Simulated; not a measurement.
# Zn4Br8, r2SCAN: a self-consistent calculation at fixed positions

Program: an electronic-structure code (development build), plane waves with its own PAW datasets. The cell is a known structure type with other elements put in, at an estimated volume. It was generated, and needn't be a real material.

## Input

Lengths are in Å, energies in eV and positions fractional. Keys for the starting density, mixing and convergence are left out.

```yaml
crystal:
  lattice:
    - [9.006025, 0.0, 0.0]
    - [0.0, 7.675957, 0.0]
    - [0.0, 0.0, 4.53536]
  atoms:
    - { symbol: Zn, position: [0.087, 0.265, 0.25] }
    - { symbol: Zn, position: [0.913, 0.735, 0.75] }
    - { symbol: Zn, position: [0.587, 0.235, 0.75] }
    - { symbol: Zn, position: [0.413, 0.765, 0.25] }
    - { symbol: Br, position: [0.07, 0.86, 0.25] }
    - { symbol: Br, position: [0.93, 0.14, 0.75] }
    - { symbol: Br, position: [0.57, 0.64, 0.75] }
    - { symbol: Br, position: [0.43, 0.36, 0.25] }
    - { symbol: Br, position: [0.83, 0.48, 0.25] }
    - { symbol: Br, position: [0.17, 0.52, 0.75] }
    - { symbol: Br, position: [0.33, 0.02, 0.75] }
    - { symbol: Br, position: [0.67, 0.98, 0.25] }
kpoints:
  mp_grid: { grid: [2, 3, 4], shift: [0.0, 0.5, 0.5] }
magnetization:
  spin_polarized: false
scf:
  occupations: { method: gaussian, width: 0.0618 }
  lower_state_search: "off"
hamiltonian:
  pseudopotentials: { kind: paw }
  xc: r2scan
basis:
  ecutwfc: 500
```

## Result

- Free energy: -35650.4722 eV per cell, -2970.8727 eV per atom (its zero depends on the PAW datasets)
- Energy extrapolated to zero smearing: -35650.4722 eV per cell
- Valence electrons: 104
- k-points at the start of the run: 8
- Spin: not polarised

Electrons near each atom are the smooth valence density's integral over a sphere (radii in Å: Zn 1.40, Br 1.40). The spheres may overlap, only waves up to 11 Å⁻¹ are summed, and the values aren't ionic charges.

| Atom | Electrons |
|---|---|
| Zn 1 | 10.55 |
| Zn 2 | 10.55 |
| Zn 3 | 10.55 |
| Zn 4 | 10.55 |
| Br 5 | 6.02 |
| Br 6 | 6.02 |
| Br 7 | 6.02 |
| Br 8 | 6.02 |
| Br 9 | 6.03 |
| Br 10 | 6.03 |
| Br 11 | 6.03 |
| Br 12 | 6.03 |

Long-wave Fourier components of the smooth valence density, as its integral over the cell times exp(-iG·r), in electrons:

| h k l | d, Å | Re | Im |
|---|---|---|---|
| 1 1 0 | 5.842 | -1.32 | 0.00 |
| 1 -1 0 | 5.842 | -1.32 | 0.00 |
| 2 0 0 | 4.503 | 20.1 | 0.00 |
| 1 0 1 | 4.051 | -11.7 | 0.00 |
| 1 0 -1 | 4.051 | 11.7 | 0.00 |
| 2 1 0 | 3.884 | -21.2 | 0.00 |
| 2 -1 0 | 3.884 | 21.2 | 0.00 |
| 0 2 0 | 3.838 | -23.5 | 0.00 |
| 1 1 1 | 3.583 | -21.0 | 0.00 |
| 1 1 -1 | 3.583 | 21.0 | 0.00 |
| 1 -1 1 | 3.583 | 21.0 | 0.00 |
| 1 -1 -1 | 3.583 | -21.0 | 0.00 |
| 1 2 0 | 3.531 | 6.45 | 0.00 |
| 1 -2 0 | 3.531 | -6.45 | 0.00 |

This state isn't known to be the ground state.
